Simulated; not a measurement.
# EuP2Mn2, PBE: a self-consistent calculation at fixed positions

Program: an electronic-structure code (development build), plane waves with its own PAW datasets. The cell is strained, with displaced atoms. It was generated, and needn't be a real material.

## Input

Lengths are in Å, energies in eV and positions fractional. Keys for the starting density, mixing and convergence are left out.

```yaml
crystal:
  lattice:
    - [2.088277, 3.637732, 0.000784]
    - [-2.104057, 3.646843, 0.005412]
    - [-0.007858, 0.006074, 7.122417]
  atoms:
    - { symbol: Eu, position: [0.033395, 0.984817, 0.010582] }
    - { symbol: P, position: [0.396462, 0.297192, 0.270582] }
    - { symbol: P, position: [0.654304, 0.716717, 0.749598] }
    - { symbol: Mn, position: [0.351264, 0.247173, 0.636556] }
    - { symbol: Mn, position: [0.702034, 0.718103, 0.330574] }
kpoints:
  mp_grid: { grid: [5, 5, 3], shift: [0.5, 0.5, 0.5] }
magnetization:
  spin_polarized: false
scf:
  occupations: { method: fermi_dirac }
  lower_state_search: "off"
hamiltonian:
  pseudopotentials: { kind: paw }
  xc: pbe
basis:
  ecutwfc: 420
```

## Result

- Free energy: -18068.9478 eV per cell, -3613.7896 eV per atom (its zero depends on the PAW datasets)
- Energy extrapolated to zero smearing: -18068.4173 eV per cell
- Valence electrons: 57
- k-points at the start of the run: 38
- Spin: not polarised

Electrons near each atom are the smooth valence density's integral over a sphere (radii in Å: Eu 1.40, P 1.39, Mn 1.40). The spheres may overlap, only waves up to 11 Å⁻¹ are summed, and the values aren't ionic charges.

| Atom | Electrons |
|---|---|
| Eu 1 | 14.69 |
| P 2 | 4.66 |
| P 3 | 4.61 |
| Mn 4 | 14.36 |
| Mn 5 | 14.37 |

Long-wave Fourier components of the smooth valence density, as its integral over the cell times exp(-iG·r), in electrons:

| h k l | d, Å | Re | Im |
|---|---|---|---|
| 0 0 1 | 7.122 | -1.44 | -2.61 |
| 1 1 0 | 3.642 | -11.1 | 0.40 |
| 0 1 0 | 3.640 | 7.99 | 0.94 |
| 1 0 0 | 3.627 | -2.79 | -0.02 |
| 0 0 2 | 3.561 | -1.66 | -2.50 |
| 0 1 1 | 3.245 | 24.7 | 4.74 |
| 1 1 1 | 3.245 | 14.7 | -2.77 |
| 1 1 -1 | 3.241 | 26.5 | -3.25 |
| 0 1 -1 | 3.238 | -2.58 | 1.63 |
| 1 0 -1 | 3.233 | 3.32 | 1.02 |
| 1 0 1 | 3.231 | 28.5 | -3.54 |
| 0 1 2 | 2.549 | -6.94 | -5.67 |
| 1 1 2 | 2.549 | 23.4 | -0.14 |
| 1 1 -2 | 2.544 | 6.02 | 0.99 |

This state isn't known to be the ground state.
